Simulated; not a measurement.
# TmSe, r2SCAN +U: a self-consistent calculation at fixed positions

Program: an electronic-structure code (development build), plane waves with its own PAW datasets. The cell is a known structure type with other elements put in, then strained and with its atoms displaced. It was generated, and needn't be a real material.

## Input

Lengths are in Å, energies in eV and positions fractional. Keys for the starting density, mixing and convergence are left out.

```yaml
crystal:
  lattice:
    - [-0.109303, 3.139796, 2.941156]
    - [3.006459, 0.003973, 2.82788]
    - [3.111263, 3.131324, -0.100831]
  atoms:
    - { symbol: Tm, position: [0.029924, 0.961766, 0.017818] }
    - { symbol: Se, position: [0.566932, 0.37059, 0.521378] }
kpoints:
  mp_grid: { grid: [5, 5, 5], shift: [0.0, 0.0, 0.5] }
magnetization:
  spin_polarized: false
scf:
  occupations: { method: fermi_dirac }
hamiltonian:
  pseudopotentials: { kind: paw }
  xc: r2scan
  hubbard:
    projectors: all-electron-ortho-atomic
    sites: [{ species: Tm, l: f, u_eff: 5.09 }]
basis:
  ecutwfc: 500
```

## Result

- Free energy: -18402.7525 eV per cell, -9201.3762 eV per atom (its zero depends on the PAW datasets)
- Energy extrapolated to zero smearing: -18402.6799 eV per cell
- Valence electrons: 39
- k-points at the start of the run: 63
- Spin: not polarised

Electrons near each atom are the smooth valence density's integral over a sphere (radii in Å: Tm 1.40, Se 1.40). The spheres may overlap, only waves up to 11 Å⁻¹ are summed, and the values aren't ionic charges.

| Atom | Electrons |
|---|---|
| Tm 1 | 20.85 |
| Se 2 | 15.15 |

Eigenvalues of the Hubbard occupation matrices (for one spin):

- Tm 1 4f: 0.45 1.00 1.00 1.00 1.00 1.00 1.00

Long-wave Fourier components of the smooth valence density, as the integral over the cell of the density times exp(-iG·r), in electrons:

| h k l | d, Å | Re | Im |
|---|---|---|---|
| 1 0 0 | 3.620 | 5.91 | 1.76 |
| 0 0 1 | 3.607 | 5.14 | -0.30 |
| 1 1 1 | 3.446 | 5.48 | -4.08 |
| 0 1 0 | 3.440 | 8.37 | -4.62 |
| 1 0 1 | 3.134 | 25.1 | -10.8 |
| 0 1 1 | 3.107 | 24.8 | 9.11 |
| 1 1 0 | 2.929 | 25.6 | 4.94 |
| 1 0 -1 | 2.211 | 21.0 | -3.37 |
| 1 -1 0 | 2.208 | 14.6 | -13.4 |
| 1 1 2 | 2.205 | 21.1 | -1.14 |
| 2 1 1 | 2.144 | 20.3 | -4.41 |
| 0 1 -1 | 2.136 | 16.6 | 11.0 |
| 1 2 1 | 2.060 | 15.7 | 9.16 |
| 1 -1 -1 | 1.905 | 7.36 | 3.01 |

This state isn't known to be the ground state. Spin polarisation was switched off, and a magnetic state may lie much lower.
